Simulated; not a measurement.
# CoF6Rb2Na, r2SCAN: a self-consistent calculation at fixed positions

Program: an electronic-structure code (development build), plane waves with its own PAW datasets. The cell is a known structure type with other elements put in, then strained and with its atoms displaced. It was generated, and needn't be a real material.

## Input

Lengths are in Å, energies in eV and positions fractional. Keys for the starting density, mixing and convergence are left out.

```yaml
crystal:
  lattice:
    - [0.113966, 4.319278, 4.220215]
    - [4.234247, 0.116023, 4.218158]
    - [4.33654, 4.419514, 0.01373]
  atoms:
    - { symbol: Co, position: [0.987031, 0.975584, 0.007443] }
    - { symbol: F, position: [0.750741, 0.252349, 0.225232] }
    - { symbol: F, position: [0.235175, 0.742816, 0.204192] }
    - { symbol: F, position: [0.252981, 0.753137, 0.7642] }
    - { symbol: F, position: [0.752538, 0.234988, 0.764814] }
    - { symbol: F, position: [0.223771, 0.239257, 0.753824] }
    - { symbol: F, position: [0.780417, 0.78169, 0.232546] }
    - { symbol: Rb, position: [0.249137, 0.257768, 0.252355] }
    - { symbol: Rb, position: [0.781628, 0.756862, 0.710225] }
    - { symbol: Na, position: [0.521723, 0.477754, 0.494257] }
kpoints:
  mp_grid: { grid: [4, 4, 4], shift: [0.0, 0.0, 0.0] }
magnetization:
  spin_polarized: false
scf:
  occupations: { method: tetrahedron }
  lower_state_search: "off"
hamiltonian:
  pseudopotentials: { kind: paw }
  xc: r2scan
basis:
  ecutwfc: 500
```

## Result

- Free energy: -18043.6923 eV per cell, -1804.3692 eV per atom (its zero depends on the PAW datasets)
- Valence electrons: 86
- k-points at the start of the run: 36
- Spin: not polarised

Electrons near each atom are the smooth valence density's integral over a sphere (radii in Å: Co 1.39, F 0.96, Rb 1.40, Na 1.40). The spheres may overlap, only waves up to 11 Å⁻¹ are summed, and the values aren't ionic charges.

| Atom | Electrons |
|---|---|
| Co 1 | 17.25 |
| F 2 | 6.70 |
| F 3 | 6.70 |
| F 4 | 6.69 |
| F 5 | 6.70 |
| F 6 | 6.70 |
| F 7 | 6.81 |
| Rb 8 | 7.47 |
| Rb 9 | 7.47 |
| Na 10 | 8.47 |

Long-wave Fourier components of the smooth valence density, as the integral over the cell of the density times exp(-iG·r), in electrons:

| h k l | d, Å | Re | Im |
|---|---|---|---|
| 1 1 1 | 4.999 | 14.8 | 2.82 |
| 0 0 1 | 4.978 | 10.1 | -0.73 |
| 1 0 0 | 4.826 | 11.1 | 2.06 |
| 0 1 0 | 4.823 | 8.78 | 0.92 |
| 1 0 1 | 4.307 | 22.7 | -1.55 |
| 0 1 1 | 4.224 | 22.0 | 3.56 |
| 1 1 0 | 4.212 | 22.7 | 6.89 |
| 1 1 2 | 3.095 | 18.0 | -0.35 |
| 2 1 1 | 3.017 | 17.4 | -0.55 |
| 0 1 -1 | 3.006 | 16.3 | 2.74 |
| 1 2 1 | 2.987 | 15.6 | 8.87 |
| 1 0 -1 | 2.979 | 15.9 | -0.82 |
| 1 -1 0 | 2.942 | 15.7 | -2.27 |
| 2 1 2 | 2.628 | 6.33 | 1.41 |

This state isn't known to be the ground state. Spin polarisation was switched off, and a magnetic state may lie much lower.
